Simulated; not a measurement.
# SBeO4, r2SCAN: a self-consistent calculation at fixed positions

Program: an electronic-structure code (development build), plane waves with its own PAW datasets. The cell matches entry 1528540 of the Crystallography Open Database, at 1.003 times its volume per atom.

## Input

Lengths are in Å, energies in eV and positions fractional. Keys for the starting density, mixing and convergence are left out.

```yaml
crystal:
  lattice:
    - [0.0, 4.494477, 0.0]
    - [4.494477, 0.0, 0.0]
    - [2.247239, 2.247239, -3.45344]
  atoms:
    - { symbol: S, position: [0.0, 0.0, 0.0] }
    - { symbol: Be, position: [0.75, 0.25, 0.5] }
    - { symbol: O, position: [0.364, 0.002, 0.74] }
    - { symbol: O, position: [0.998, 0.104, 0.26] }
    - { symbol: O, position: [0.896, 0.258, 0.74] }
    - { symbol: O, position: [0.742, 0.636, 0.26] }
kpoints:
  mp_grid: { grid: [5, 5, 5], shift: [0.0, 0.0, 0.5] }
magnetization:
  spin_polarized: false
scf:
  occupations: { method: cold, width: 0.1047 }
  lower_state_search: "off"
hamiltonian:
  pseudopotentials: { kind: paw }
  xc: r2scan
basis:
  ecutwfc: 500
```

## Result

- Free energy: -3274.6806 eV per cell, -545.7801 eV per atom (its zero depends on the PAW datasets)
- Energy extrapolated to zero smearing: -3274.6806 eV per cell
- Valence electrons: 32
- k-points at the start of the run: 21
- Spin: not polarised

Electrons near each atom are the smooth valence density's integral over a sphere (radii in Å: S 1.32, Be 1.31, O 0.95). The spheres may overlap, only waves up to 11 Å⁻¹ are summed, and the values aren't ionic charges.

| Atom | Electrons |
|---|---|
| S 1 | 9.70 |
| Be 2 | 5.33 |
| O 3 | 6.02 |
| O 4 | 6.02 |
| O 5 | 6.02 |
| O 6 | 6.02 |

Long-wave Fourier components of the smooth valence density, as its integral over the cell times exp(-iG·r), in electrons:

| h k l | d, Å | Re | Im |
|---|---|---|---|
| 0 1 0 | 3.767 | 8.45 | -5.07 |
| 0 1 1 | 3.767 | 8.45 | 5.07 |
| 1 0 0 | 3.767 | 8.45 | 5.07 |
| 1 0 1 | 3.767 | 8.45 | -5.07 |
| 0 0 1 | 3.453 | 0.86 | 0.00 |
| 1 -1 0 | 3.178 | 3.14 | 0.00 |
| 1 1 1 | 3.178 | 3.14 | 0.00 |
| 1 1 2 | 2.338 | 1.38 | 10.6 |
| 1 -1 1 | 2.338 | 1.38 | -10.6 |
| 1 -1 -1 | 2.338 | 1.38 | 10.6 |
| 1 1 0 | 2.338 | 1.38 | -10.6 |
| 0 2 1 | 2.247 | -5.80 | 0.00 |
| 2 0 1 | 2.247 | -5.80 | 0.00 |
| 0 1 2 | 2.049 | -3.11 | 2.34 |

This state isn't known to be the ground state.
